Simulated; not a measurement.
# Ni4Ce2Li2, PBE: a self-consistent calculation at fixed positions

Program: an electronic-structure code (development build), plane waves with its own PAW datasets. The cell is a known structure type with other elements put in, at an estimated volume. It was generated, and needn't be a real material.

## Input

Lengths are in Å, energies in eV and positions fractional. Keys for the starting density, mixing and convergence are left out.

```yaml
crystal:
  lattice:
    - [3.88873948, 0.0, 0.0]
    - [1.94437024, -7.90345862, 0.0]
    - [0.0, 0.0, -3.95785271]
  atoms:
    - { symbol: Ni, position: [0.459, 0.082, 0.75], spin: 2.0 }
    - { symbol: Ni, position: [0.541, 0.918, 0.25], spin: 2.0 }
    - { symbol: Ce, position: [0.099, 0.802, 0.75], spin: 1.0 }
    - { symbol: Ce, position: [0.901, 0.198, 0.25], spin: 1.0 }
    - { symbol: Ni, position: [0.754, 0.492, 0.75], spin: 2.0 }
    - { symbol: Ni, position: [0.246, 0.508, 0.25], spin: 2.0 }
    - { symbol: Li, position: [0.316, 0.368, 0.75] }
    - { symbol: Li, position: [0.684, 0.632, 0.25] }
kpoints:
  mp_grid: { grid: [5, 3, 5], shift: [0.0, 0.5, 0.5] }
magnetization:
  spin_polarized: true
scf:
  occupations: { method: gaussian, width: 0.0457 }
hamiltonian:
  pseudopotentials: { kind: paw }
  xc: pbe
basis:
  ecutwfc: 420
```

## Result

- Free energy: -36919.5379 eV per cell, -4614.9422 eV per atom (its zero depends on the PAW datasets)
- Energy extrapolated to zero smearing: -36919.5326 eV per cell
- Valence electrons: 102
- k-points at the start of the run: 24
- Spin: collinear
- Total spin moment of the cell: about 0.5 μB

Electrons near each atom are the smooth valence density's integral over a sphere (radii in Å: Ni 1.38, Ce 1.40, Li 1.40). The spheres may overlap, only waves up to 11 Å⁻¹ are summed, and the values aren't ionic charges. The spin moments are the program's own, from other spheres that don't overlap.

| Atom | Electrons | Spin moment, μB |
|---|---|---|
| Ni 1 | 17.80 | -0.03 |
| Ni 2 | 17.80 | -0.03 |
| Ce 3 | 9.36 | 0.24 |
| Ce 4 | 9.36 | 0.24 |
| Ni 5 | 17.60 | -0.02 |
| Ni 6 | 17.60 | -0.02 |
| Li 7 | 3.74 | 0.00 |
| Li 8 | 3.74 | 0.00 |

Long-wave Fourier components of the smooth valence density, as its integral over the cell times exp(-iG·r), in electrons:

| h k l | d, Å | Re | Im |
|---|---|---|---|
| 0 1 0 | 7.904 | -1.58 | 0.00 |
| 0 2 0 | 3.952 | 35.0 | 0.00 |
| 1 1 0 | 3.776 | -19.7 | 0.00 |
| 1 0 0 | 3.776 | -19.7 | 0.00 |
| 0 1 1 | 3.539 | 7.96 | 0.00 |
| 0 1 -1 | 3.539 | -7.96 | 0.00 |
| 1 2 0 | 3.129 | -21.1 | 0.00 |
| 1 -1 0 | 3.129 | -21.1 | 0.00 |
| 0 2 1 | 2.796 | 11.4 | 0.00 |
| 0 2 -1 | 2.796 | -11.4 | 0.00 |
| 1 1 1 | 2.732 | 11.5 | 0.00 |
| 1 1 -1 | 2.732 | -11.5 | 0.00 |
| 1 0 1 | 2.732 | -11.5 | 0.00 |
| 1 0 -1 | 2.732 | 11.5 | 0.00 |

This state isn't known to be the ground state. An open f shell has many self-consistent states, and a run often ends in a higher one.
